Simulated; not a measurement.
# BrBi3O4SbN3, a composed functional: a self-consistent calculation at fixed positions

Program: an electronic-structure code (development build), plane waves with its own PAW datasets. The cell is a stack of two films. It was generated, and needn't be a real material.

## Input

Lengths are in Å, energies in eV and positions fractional. Keys for the starting density, mixing and convergence are left out.

```yaml
crystal:
  lattice:
    - [3.841133, 0.004642, -0.031368]
    - [-0.005233, -4.36335, -0.010525]
    - [-0.08555, 0.025465, 10.480018]
  atoms:
    - { symbol: Br, position: [0.627676, 0.314127, 0.426594] }
    - { symbol: Bi, position: [0.154062, 0.856617, 0.23919] }
    - { symbol: Bi, position: [0.063295, 0.875192, 0.617498] }
    - { symbol: Bi, position: [0.63372, 0.323164, 0.078937] }
    - { symbol: O, position: [0.616855, 0.844264, 0.329189] }
    - { symbol: O, position: [0.142865, 0.393512, 0.340745] }
    - { symbol: O, position: [0.662461, 0.880785, 0.55284] }
    - { symbol: O, position: [0.168186, 0.326068, 0.562996] }
    - { symbol: Sb, position: [0.803877, 0.155583, 0.840579] }
    - { symbol: "N", position: [0.82137, 0.631498, 0.851244] }
    - { symbol: "N", position: [0.278842, 0.835815, 0.951083] }
    - { symbol: "N", position: [0.344022, 0.42272, 0.905527] }
kpoints:
  mp_grid: { grid: [5, 4, 2], shift: [0.0, 0.0, 0.5] }
magnetization:
  spin_polarized: false
scf:
  occupations: { method: fermi_dirac }
  lower_state_search: "off"
hamiltonian:
  pseudopotentials: { kind: paw }
  xc: { exchange: r2scan, correlation: pbe }
basis:
  ecutwfc: 500
```

## Result

- Free energy: -49922.2907 eV per cell, -4160.1909 eV per atom (its zero depends on the PAW datasets)
- Energy extrapolated to zero smearing: -49922.2004 eV per cell
- Valence electrons: 106
- k-points at the start of the run: 20
- Spin: not polarised

Electrons near each atom are the smooth valence density's integral over a sphere (radii in Å: Br 1.40, Bi 1.40, O 0.95, Sb 1.40, N 1.02). The spheres may overlap, only waves up to 11 Å⁻¹ are summed, and the values aren't ionic charges.

| Atom | Electrons |
|---|---|
| Br 1 | 6.02 |
| Bi 2 | 12.86 |
| Bi 3 | 13.71 |
| Bi 4 | 12.93 |
| O 5 | 5.72 |
| O 6 | 5.59 |
| O 7 | 6.03 |
| O 8 | 5.62 |
| Sb 9 | 13.24 |
| N 10 | 4.61 |
| N 11 | 4.42 |
| N 12 | 4.69 |

Long-wave Fourier components of the smooth valence density, as its integral over the cell times exp(-iG·r), in electrons:

| h k l | d, Å | Re | Im |
|---|---|---|---|
| 0 0 1 | 10.479 | -0.66 | 0.04 |
| 0 0 2 | 5.239 | 0.77 | 4.97 |
| 0 1 0 | 4.363 | 9.79 | -2.37 |
| 0 1 -1 | 4.035 | -11.0 | -14.3 |
| 0 1 1 | 4.021 | -3.26 | -5.96 |
| 1 0 0 | 3.841 | 6.67 | 4.10 |
| 1 0 -1 | 3.625 | 0.22 | -0.80 |
| 1 0 1 | 3.587 | -16.7 | 15.3 |
| 0 0 3 | 3.493 | -2.86 | 21.1 |
| 0 1 -2 | 3.361 | -13.3 | -3.43 |
| 0 1 2 | 3.345 | -1.87 | -15.0 |
| 1 0 -2 | 3.122 | -3.91 | 6.45 |
| 1 0 2 | 3.074 | -17.2 | -0.71 |
| 1 -1 0 | 2.886 | -3.34 | -2.54 |

This state isn't known to be the ground state.
